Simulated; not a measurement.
# O8Na4Mn4, PBE +U: a self-consistent calculation at fixed positions

Program: an electronic-structure code (development build), plane waves with its own PAW datasets. The cell matches entry 1527919 of the Crystallography Open Database, at 0.978 times its volume per atom.

## Input

Lengths are in Å, energies in eV and positions fractional. Keys for the starting density, mixing and convergence are left out.

```yaml
crystal:
  lattice:
    - [4.73480343, 2.83095585, 0.0]
    - [0.0, 2.83095585, 6.26344018]
    - [4.73480343, 0.0, 6.26344018]
  atoms:
    - { symbol: O, position: [0.0625, 0.6875, 0.1875] }
    - { symbol: O, position: [0.5625, 0.1875, 0.6875] }
    - { symbol: O, position: [0.4375, 0.8125, 0.3125] }
    - { symbol: O, position: [0.9375, 0.3125, 0.8125] }
    - { symbol: Na, position: [0.1875, 0.0625, 0.0625] }
    - { symbol: Na, position: [0.6875, 0.5625, 0.5625] }
    - { symbol: Na, position: [0.3125, 0.4375, 0.4375] }
    - { symbol: Na, position: [0.8125, 0.9375, 0.9375] }
    - { symbol: Mn, position: [0.4375, 0.8125, 0.8125], spin: 4.5 }
    - { symbol: Mn, position: [0.9375, 0.3125, 0.3125], spin: -4.5 }
    - { symbol: Mn, position: [0.0625, 0.6875, 0.6875], spin: 4.5 }
    - { symbol: Mn, position: [0.5625, 0.1875, 0.1875], spin: -4.5 }
    - { symbol: O, position: [0.3125, 0.4375, 0.9375] }
    - { symbol: O, position: [0.8125, 0.9375, 0.4375] }
    - { symbol: O, position: [0.1875, 0.0625, 0.5625] }
    - { symbol: O, position: [0.6875, 0.5625, 0.0625] }
kpoints:
  mp_grid: { grid: [4, 4, 4], shift: [0.0, 0.5, 0.5] }
magnetization:
  spin_polarized: true
scf:
  occupations: { method: cold, width: 0.0303 }
hamiltonian:
  pseudopotentials: { kind: paw }
  xc: pbe
  hubbard:
    projectors: all-electron-ortho-atomic
    sites: [{ species: Mn, l: d, u_eff: 5.01 }]
basis:
  ecutwfc: 420
```

## Result

- Free energy: -26075.3925 eV per cell, -1629.7120 eV per atom (its zero depends on the PAW datasets)
- Energy extrapolated to zero smearing: -26075.3925 eV per cell
- Valence electrons: 144
- k-points at the start of the run: 22
- Spin: collinear
- Total spin moment of the cell: about 0.0 μB

Electrons near each atom are the smooth valence density's integral over a sphere (radii in Å: O 0.95, Na 1.40, Mn 1.40). The spheres may overlap, only waves up to 11 Å⁻¹ are summed, and the values aren't ionic charges. The spin moments are the program's own, from other spheres that don't overlap.

| Atom | Electrons | Spin moment, μB |
|---|---|---|
| O 1 | 5.61 | 0.00 |
| O 2 | 5.61 | 0.00 |
| O 3 | 5.61 | 0.00 |
| O 4 | 5.61 | 0.00 |
| Na 5 | 8.98 | 0.00 |
| Na 6 | 8.98 | 0.00 |
| Na 7 | 8.98 | 0.00 |
| Na 8 | 8.98 | 0.00 |
| Mn 9 | 14.24 | 3.78 |
| Mn 10 | 14.24 | -3.78 |
| Mn 11 | 14.24 | 3.78 |
| Mn 12 | 14.24 | -3.78 |
| O 13 | 5.65 | 0.00 |
| O 14 | 5.65 | 0.00 |
| O 15 | 5.65 | 0.00 |
| O 16 | 5.65 | 0.00 |

Long-wave Fourier components of the smooth valence density, as its integral over the cell times exp(-iG·r), in electrons:

| h k l | d, Å | Re | Im |
|---|---|---|---|
| 0 1 1 | 6.263 | -14.5 | 0.00 |
| 1 1 2 | 3.777 | 11.9 | 0.00 |
| 1 -1 0 | 3.777 | -11.9 | 0.00 |
| 1 2 3 | 2.612 | -30.1 | 0.00 |
| 1 -2 -1 | 2.612 | 30.1 | 0.00 |
| 1 2 1 | 2.580 | 8.53 | 0.00 |
| 1 0 -1 | 2.580 | -8.53 | 0.00 |
| 2 1 1 | 2.430 | -29.4 | 0.00 |
| 0 1 -1 | 2.430 | 29.4 | 0.00 |
| 2 0 2 | 2.367 | -88.1 | 0.00 |
| 0 0 2 | 2.265 | -7.41 | 0.00 |
| 0 2 0 | 2.265 | -7.41 | 0.00 |
| 2 0 0 | 2.265 | 7.39 | 0.00 |
| 2 2 2 | 2.265 | 7.39 | 0.00 |

This state isn't known to be the ground state.
